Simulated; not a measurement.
# Fe2O5Nd2, a composed functional: a self-consistent calculation at fixed positions

Program: an electronic-structure code (development build), plane waves with its own PAW datasets. The system is an isolated atom, molecule or cluster in a periodic box.

## Input

Lengths are in Å, energies in eV and positions fractional. Keys for the starting density, mixing and convergence are left out.

```yaml
crystal:
  lattice:
    - [12.770045, 0.0, 0.0]
    - [0.0, 12.770045, 0.0]
    - [0.0, 0.0, 12.770045]
  atoms:
    - { symbol: Fe, position: [0.5, 0.342260495, 0.471827088] }
    - { symbol: O, position: [0.34201262, 0.342260495, 0.500182822] }
    - { symbol: Nd, position: [0.34201262, 0.5, 0.6190173] }
    - { symbol: Fe, position: [0.5, 0.657739505, 0.471827088] }
    - { symbol: O, position: [0.5, 0.5, 0.5] }
    - { symbol: O, position: [0.34201262, 0.657739505, 0.500182822] }
    - { symbol: O, position: [0.65798738, 0.342260495, 0.500182822] }
    - { symbol: Nd, position: [0.65798738, 0.5, 0.6190173] }
    - { symbol: O, position: [0.65798738, 0.657739505, 0.500182822] }
kpoints:
  mp_grid: { grid: [1, 1, 1], shift: [0.0, 0.0, 0.0] }
magnetization:
  spin_polarized: false
scf:
  occupations: { method: fermi_dirac }
  lower_state_search: "off"
hamiltonian:
  pseudopotentials: { kind: paw }
  xc: { exchange: { slater: 0.15, rpw86: 0.85 }, correlation: pbe }
basis:
  ecutwfc: 420
```

## Result

- Free energy: -26497.5335 eV per cell, -2944.1704 eV per atom (its zero depends on the PAW datasets)
- Energy extrapolated to zero smearing: -26496.5539 eV per cell
- Valence electrons: 90
- k-points at the start of the run: 1
- Spin: not polarised

Electrons near each atom are the smooth valence density's integral over a sphere (radii in Å: Fe 1.40, O 0.95, Nd 1.40). The spheres may overlap, only waves up to 11 Å⁻¹ are summed, and the values aren't ionic charges.

| Atom | Electrons |
|---|---|
| Fe 1 | 15.26 |
| O 2 | 5.41 |
| Nd 3 | 11.42 |
| Fe 4 | 15.26 |
| O 5 | 5.53 |
| O 6 | 5.41 |
| O 7 | 5.41 |
| Nd 8 | 11.42 |
| O 9 | 5.41 |

Long-wave Fourier components of the smooth valence density, as its integral over the cell times exp(-iG·r), in electrons:

| h k l | d, Å | Re | Im |
|---|---|---|---|
| 0 0 1 | 12.770 | -80.4 | 11.7 |
| 0 1 0 | 12.770 | -62.0 | 0.00 |
| 1 0 0 | 12.770 | -64.7 | 0.00 |
| 0 1 1 | 9.030 | 53.6 | -13.4 |
| 0 1 -1 | 9.030 | 53.6 | 13.4 |
| 1 0 1 | 9.030 | 59.0 | -3.95 |
| 1 0 -1 | 9.030 | 59.0 | 3.95 |
| 1 1 0 | 9.030 | 43.4 | 0.00 |
| 1 -1 0 | 9.030 | 43.4 | 0.00 |
| 1 1 1 | 7.373 | -38.5 | 5.89 |
| 1 1 -1 | 7.373 | -38.5 | -5.89 |
| 1 -1 1 | 7.373 | -38.5 | 5.89 |
| 1 -1 -1 | 7.373 | -38.5 | -5.89 |
| 0 0 2 | 6.385 | 58.4 | -12.5 |

This state isn't known to be the ground state.
